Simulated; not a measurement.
# Ti2Br6Cs2, PBE +U: a self-consistent calculation at fixed positions

Program: an electronic-structure code (development build), plane waves with its own PAW datasets. The cell is a known structure type with other elements put in, at an estimated volume. It was generated, and needn't be a real material.

## Input

Lengths are in Å, energies in eV and positions fractional. Keys for the starting density, mixing and convergence are left out.

```yaml
crystal:
  lattice:
    - [5.63032257, 0.0, 0.0]
    - [0.0, 5.63032257, 0.0]
    - [0.0, 0.0, 11.26064514]
  symmetry: { detect: false, time_reversal: true }
  atoms:
    - { symbol: Ti, position: [0.0, 0.0, 0.0], spin: 2.0 }
    - { symbol: Ti, position: [0.0, 0.0, 0.5], spin: -2.0 }
    - { symbol: Br, position: [0.5, 0.0, 0.0] }
    - { symbol: Br, position: [0.5, 0.0, 0.5] }
    - { symbol: Br, position: [0.0, 0.5, 0.0] }
    - { symbol: Br, position: [0.0, 0.5, 0.5] }
    - { symbol: Br, position: [0.0, 0.0, 0.25] }
    - { symbol: Br, position: [0.0, 0.0, 0.75] }
    - { symbol: Cs, position: [0.5, 0.5, 0.25] }
    - { symbol: Cs, position: [0.5, 0.5, 0.75] }
kpoints:
  mp_grid: { grid: [3, 3, 2], shift: [0.5, 0.5, 0.5] }
magnetization:
  spin_polarized: true
scf:
  occupations: { method: fermi_dirac, width: 0.0154 }
hamiltonian:
  pseudopotentials: { kind: paw }
  xc: pbe
  hubbard:
    projectors: all-electron-ortho-atomic
    sites: [{ species: Ti, l: d, u_eff: 1.58 }]
basis:
  ecutwfc: 420
```

## Result

- Free energy: -33051.7867 eV per cell, -3305.1787 eV per atom (its zero depends on the PAW datasets)
- Energy extrapolated to zero smearing: -33051.7867 eV per cell
- Valence electrons: 84
- k-points at the start of the run: 9
- Spin: collinear
- Total spin moment of the cell: about 0.0 μB

Electrons near each atom are the smooth valence density's integral over a sphere (radii in Å: Ti 1.40, Br 1.40, Cs 1.40). The spheres may overlap, only waves up to 11 Å⁻¹ are summed, and the values aren't ionic charges. The spin moments are the program's own, from other spheres that don't overlap.

| Atom | Electrons | Spin moment, μB |
|---|---|---|
| Ti 1 | 10.48 | 1.68 |
| Ti 2 | 10.48 | -1.68 |
| Br 3 | 6.10 | 0.00 |
| Br 4 | 6.10 | 0.00 |
| Br 5 | 6.10 | 0.00 |
| Br 6 | 6.10 | 0.00 |
| Br 7 | 6.10 | 0.00 |
| Br 8 | 6.10 | 0.00 |
| Cs 9 | 6.67 | 0.00 |
| Cs 10 | 6.67 | 0.00 |

Long-wave Fourier components of the smooth valence density, as the integral over the cell of the density times exp(-iG·r), in electrons:

| h k l | d, Å | Re | Im |
|---|---|---|---|
| 0 0 2 | 5.630 | 18.4 | 0.00 |
| 0 1 0 | 5.630 | 18.4 | 0.00 |
| 1 0 0 | 5.630 | 18.4 | 0.00 |
| 0 1 1 | 5.036 | -0.03 | 0.00 |
| 0 1 -1 | 5.036 | 0.03 | 0.00 |
| 0 1 2 | 3.981 | 17.9 | 0.00 |
| 0 1 -2 | 3.981 | 17.9 | 0.00 |
| 1 0 2 | 3.981 | 17.8 | 0.00 |
| 1 0 -2 | 3.981 | 17.9 | 0.00 |
| 1 1 0 | 3.981 | 17.9 | 0.00 |
| 1 -1 0 | 3.981 | 17.9 | 0.00 |
| 1 1 1 | 3.753 | 0.04 | 0.00 |
| 1 1 -1 | 3.753 | 0.05 | 0.00 |
| 1 -1 1 | 3.753 | -0.04 | 0.00 |

This state isn't known to be the ground state.
